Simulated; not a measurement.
# CrAgF3, PBE +U with spin-orbit coupling: a self-consistent calculation at fixed positions

Program: an electronic-structure code (development build), plane waves with its own PAW datasets. The cell is a known structure type with other elements put in, at an estimated volume. It was generated, and needn't be a real material.

## Input

Lengths are in Å, energies in eV and positions fractional. Keys for the starting density, mixing and convergence are left out.

```yaml
crystal:
  lattice:
    - [3.843727, 0.0, 0.0]
    - [0.0, 3.843727, 0.0]
    - [0.0, 0.0, 3.843727]
  atoms:
    - { symbol: Cr, position: [0.5, 0.5, 0.5], spin: 3, spin_axis: [1.0, 0.0, 0.0] }
    - { symbol: Ag, position: [0.0, 0.0, 0.0] }
    - { symbol: F, position: [0.5, 0.5, 0.0] }
    - { symbol: F, position: [0.0, 0.5, 0.5] }
    - { symbol: F, position: [0.5, 0.0, 0.5] }
kpoints:
  mp_grid: { grid: [5, 5, 5], shift: [0.0, 0.0, 0.0] }
magnetization:
  noncollinear: true
  spin_orbit: true
scf:
  occupations: { method: fermi_dirac }
hamiltonian:
  pseudopotentials: { kind: paw_fr }
  xc: pbe
  hubbard:
    projectors: all-electron-ortho-atomic
    sites: [{ species: Cr, l: d, u_eff: 1.9 }]
basis:
  ecutwfc: 420
```

## Result

- Free energy: -13394.4696 eV per cell, -2678.8939 eV per atom (its zero depends on the PAW datasets)
- Energy extrapolated to zero smearing: -13394.4503 eV per cell
- Valence electrons: 54
- k-points at the start of the run: 18
- Spin: spinor wavefunctions
- Total spin moment of the cell: about (3.6, 0.0, 0.0) μB

Electrons near each atom are the smooth valence density's integral over a sphere (radii in Å: Cr 1.40, Ag 1.40, F 0.96). The spheres may overlap, only waves up to 11 Å⁻¹ are summed, and the values aren't ionic charges. The spin moments are the program's own, under a smooth weight round each atom that overlaps its neighbours', so an atom can show some of a neighbour's spin and they needn't add up to the total.

| Atom | Electrons | Spin moment (x, y, z), μB |
|---|---|---|
| Cr 1 | 14.32 | 3.12, 0.00, 0.00 |
| Ag 2 | 17.84 | 0.01, 0.00, 0.00 |
| F 3 | 6.78 | 0.41, 0.00, 0.00 |
| F 4 | 6.78 | 0.41, 0.00, 0.00 |
| F 5 | 6.78 | 0.41, 0.00, 0.00 |

Eigenvalues of the Hubbard occupation matrices (spin and orbital together):

- Cr 1 3d: 0.07 0.07 0.07 0.14 0.14 0.46 0.46 0.99 0.99 0.99

Long-wave Fourier components of the smooth valence density, as its integral over the cell times exp(-iG·r), in electrons:

| h k l | d, Å | Re | Im |
|---|---|---|---|
| 0 0 1 | 3.844 | -2.00 | 0.00 |
| 0 1 0 | 3.844 | -2.00 | 0.00 |
| 1 0 0 | 3.844 | -2.00 | 0.00 |
| 0 1 1 | 2.718 | 15.4 | 0.00 |
| 0 1 -1 | 2.718 | 15.4 | 0.00 |
| 1 0 1 | 2.718 | 15.4 | 0.00 |
| 1 0 -1 | 2.718 | 15.4 | 0.00 |
| 1 1 0 | 2.718 | 15.4 | 0.00 |
| 1 -1 0 | 2.718 | 15.4 | 0.00 |
| 1 1 1 | 2.219 | 15.5 | 0.00 |
| 1 1 -1 | 2.219 | 15.5 | 0.00 |
| 1 -1 1 | 2.219 | 15.5 | 0.00 |
| 1 -1 -1 | 2.219 | 15.5 | 0.00 |
| 0 0 2 | 1.922 | 25.9 | 0.00 |

This state isn't known to be the ground state.
